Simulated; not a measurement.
# Ir, HSE06: a self-consistent calculation at fixed positions

Program: an electronic-structure code (development build), plane waves with its own PAW datasets. The cell matches entry 1534947 of the Crystallography Open Database, at 0.970 times its volume per atom.

## Input

Lengths are in Å, energies in eV and positions fractional. Keys for the starting density, mixing and convergence are left out.

```yaml
crystal:
  lattice:
    - [0.0, 1.930287, 1.930287]
    - [1.930287, 0.0, 1.930287]
    - [1.930287, 1.930287, 0.0]
  atoms:
    - { symbol: Ir, position: [0.0, 0.0, 0.0], spin: 1.0 }
kpoints:
  mp_grid: { grid: [8, 8, 8], shift: [0, 0, 0] }
magnetization:
  spin_polarized: true
scf:
  occupations: { method: fermi_dirac }
hamiltonian:
  pseudopotentials: { kind: paw }
  xc: hse06
basis:
  ecutwfc: 420
```

## Result

- Free energy: -11936.8729 eV per cell, -11936.8729 eV per atom (its zero depends on the PAW datasets)
- Energy extrapolated to zero smearing: -11936.8550 eV per cell
- Valence electrons: 17
- k-points at the start of the run: 29
- Spin: collinear, with every site's spin moment under 0.01 μB

Electrons near each atom are the smooth valence density's integral over a sphere (radii in Å: Ir 1.40). The spheres may overlap, only waves up to 11 Å⁻¹ are summed, and the values aren't ionic charges.

| Atom | Electrons |
|---|---|
| Ir 1 | 16.16 |

Long-wave Fourier components of the smooth valence density, as its integral over the cell times exp(-iG·r), in electrons:

| h k l | d, Å | Re | Im |
|---|---|---|---|
| 0 1 0 | 2.229 | 6.77 | 0.00 |
| 1 0 0 | 2.229 | 6.77 | 0.00 |
| 0 0 1 | 2.229 | 6.77 | 0.00 |
| 1 1 1 | 2.229 | 6.77 | 0.00 |
| 0 1 1 | 1.930 | 5.30 | 0.00 |
| 1 0 1 | 1.930 | 5.30 | 0.00 |
| 1 1 0 | 1.930 | 5.30 | 0.00 |
| 1 -1 0 | 1.365 | 2.11 | 0.00 |
| 0 1 -1 | 1.365 | 2.11 | 0.00 |
| 1 0 -1 | 1.365 | 2.11 | 0.00 |
| 1 2 1 | 1.365 | 2.11 | 0.00 |
| 2 1 1 | 1.365 | 2.11 | 0.00 |
| 1 1 2 | 1.365 | 2.11 | 0.00 |
| 0 2 1 | 1.164 | 1.05 | 0.00 |

This state isn't known to be the ground state.
